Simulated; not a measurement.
# Cd2F4, PBE with spin-orbit coupling: a self-consistent calculation at fixed positions

Program: an electronic-structure code (development build), plane waves with its own PAW datasets. The cell is a known structure type with other elements put in, then strained and with its atoms displaced. It was generated, and needn't be a real material.

## Input

Lengths are in Å, energies in eV and positions fractional. Keys for the starting density, mixing and convergence are left out.

```yaml
crystal:
  lattice:
    - [3.095459, 0.007617, 0.005916]
    - [-1.541133, 2.703431, 0.007833]
    - [0.019075, 0.040174, 9.974753]
  atoms:
    - { symbol: Cd, position: [0.373859, 0.719392, 0.995704] }
    - { symbol: Cd, position: [0.681876, 0.324131, 0.485905] }
    - { symbol: F, position: [0.410558, 0.665546, 0.388066] }
    - { symbol: F, position: [0.715662, 0.368864, 0.873143] }
    - { symbol: F, position: [0.913381, 0.069554, 0.611207] }
    - { symbol: F, position: [0.999171, 0.98391, 0.10444] }
kpoints:
  mp_grid: { grid: [7, 7, 2], shift: [0.5, 0.0, 0.5] }
magnetization:
  noncollinear: true
  spin_orbit: true
scf:
  occupations: { method: fermi_dirac }
hamiltonian:
  pseudopotentials: { kind: paw_fr }
  xc: pbe
basis:
  ecutwfc: 420
```

## Result

- Free energy: -19745.9977 eV per cell, -3290.9996 eV per atom (its zero depends on the PAW datasets)
- Energy extrapolated to zero smearing: -19745.9977 eV per cell
- Valence electrons: 68
- k-points at the start of the run: 49
- Spin: spinor wavefunctions, with every site's spin moment under 0.01 μB

Electrons near each atom are the smooth valence density's integral over a sphere (radii in Å: Cd 1.40, F 0.96). The spheres may overlap, only waves up to 11 Å⁻¹ are summed, and the values aren't ionic charges.

| Atom | Electrons |
|---|---|
| Cd 1 | 19.11 |
| Cd 2 | 19.60 |
| F 3 | 6.83 |
| F 4 | 6.72 |
| F 5 | 6.81 |
| F 6 | 6.78 |

Long-wave Fourier components of the smooth valence density, as its integral over the cell times exp(-iG·r), in electrons:

| h k l | d, Å | Re | Im |
|---|---|---|---|
| 0 0 1 | 9.975 | -0.20 | -0.41 |
| 0 0 2 | 4.987 | 37.0 | 4.07 |
| 0 0 3 | 3.325 | -0.12 | -3.93 |
| 0 1 0 | 2.707 | -4.34 | 0.12 |
| 1 0 0 | 2.693 | -9.83 | 7.43 |
| 1 -1 0 | 2.682 | -9.92 | 5.29 |
| 0 1 1 | 2.618 | 9.03 | 18.5 |
| 0 1 -1 | 2.607 | -2.72 | 19.4 |
| 1 0 1 | 2.605 | -6.03 | -14.3 |
| 1 0 -1 | 2.595 | 5.37 | -18.0 |
| 1 -1 -1 | 2.590 | -1.48 | 11.8 |
| 1 -1 1 | 2.589 | 2.77 | 6.42 |
| 0 0 4 | 2.494 | 4.50 | 2.65 |
| 0 1 2 | 2.387 | -6.41 | -13.7 |

This state isn't known to be the ground state.
